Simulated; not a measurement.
# Ni4Sb4Se4, a composed functional: a self-consistent calculation at fixed positions

Program: an electronic-structure code (development build), plane waves with its own PAW datasets. The cell is a known structure type with other elements put in, then strained and with its atoms displaced. It was generated, and needn't be a real material.

## Input

Lengths are in Å, energies in eV and positions fractional. Keys for the starting density, mixing and convergence are left out.

```yaml
crystal:
  lattice:
    - [5.994221, -0.018367, -0.008515]
    - [-0.018367, 6.087862, 0.014808]
    - [-0.008515, 0.014808, 5.989191]
  atoms:
    - { symbol: Ni, position: [0.006952, 0.970758, 0.966244] }
    - { symbol: Ni, position: [0.496943, 0.019734, 0.504818] }
    - { symbol: Ni, position: [0.49996, 0.468471, 0.990666] }
    - { symbol: Ni, position: [0.011144, 0.495498, 0.538016] }
    - { symbol: Sb, position: [0.656284, 0.637028, 0.665131] }
    - { symbol: Sb, position: [0.880885, 0.371218, 0.119635] }
    - { symbol: Sb, position: [0.143602, 0.857231, 0.370468] }
    - { symbol: Sb, position: [0.373383, 0.144119, 0.869363] }
    - { symbol: Se, position: [0.383851, 0.366497, 0.367343] }
    - { symbol: Se, position: [0.133261, 0.606224, 0.8737] }
    - { symbol: Se, position: [0.923495, 0.099976, 0.679821] }
    - { symbol: Se, position: [0.612898, 0.866468, 0.156148] }
kpoints:
  mp_grid: { grid: [3, 3, 3], shift: [0.0, 0.0, 0.5] }
magnetization:
  spin_polarized: false
scf:
  occupations: { method: fermi_dirac }
  lower_state_search: "off"
hamiltonian:
  pseudopotentials: { kind: paw }
  xc: { exchange: { pbe: 0.73, slater: 0.27 }, correlation: pbesol }
basis:
  ecutwfc: 420
```

## Result

- Free energy: -70797.5173 eV per cell, -5899.7931 eV per atom (its zero depends on the PAW datasets)
- Energy extrapolated to zero smearing: -70797.4232 eV per cell
- Valence electrons: 196
- k-points at the start of the run: 14
- Spin: not polarised

Electrons near each atom are the smooth valence density's integral over a sphere (radii in Å: Ni 1.38, Sb 1.40, Se 1.40). The spheres may overlap, only waves up to 11 Å⁻¹ are summed, and the values aren't ionic charges.

| Atom | Electrons |
|---|---|
| Ni 1 | 18.40 |
| Ni 2 | 17.92 |
| Ni 3 | 18.22 |
| Ni 4 | 17.95 |
| Sb 5 | 13.16 |
| Sb 6 | 13.17 |
| Sb 7 | 13.15 |
| Sb 8 | 13.32 |
| Se 9 | 15.07 |
| Se 10 | 15.28 |
| Se 11 | 15.55 |
| Se 12 | 15.01 |

Long-wave Fourier components of the smooth valence density, as its integral over the cell times exp(-iG·r), in electrons:

| h k l | d, Å | Re | Im |
|---|---|---|---|
| 0 1 0 | 6.088 | -1.00 | -1.95 |
| 1 0 0 | 5.994 | 1.88 | -6.25 |
| 0 0 1 | 5.989 | 5.06 | 11.9 |
| 1 -1 0 | 4.284 | 4.00 | -4.61 |
| 0 1 1 | 4.280 | -1.79 | 0.09 |
| 0 1 -1 | 4.259 | -5.31 | 1.02 |
| 1 1 0 | 4.258 | -4.27 | 9.00 |
| 1 0 -1 | 4.243 | 2.22 | -12.4 |
| 1 0 1 | 4.231 | 0.47 | 19.0 |
| 1 -1 -1 | 3.494 | 28.2 | -5.69 |
| 1 -1 1 | 3.475 | 28.3 | 5.59 |
| 1 1 1 | 3.473 | 33.0 | 4.61 |
| 1 1 -1 | 3.468 | 32.1 | -1.90 |
| 0 2 0 | 3.044 | 50.3 | 8.49 |

This state isn't known to be the ground state.
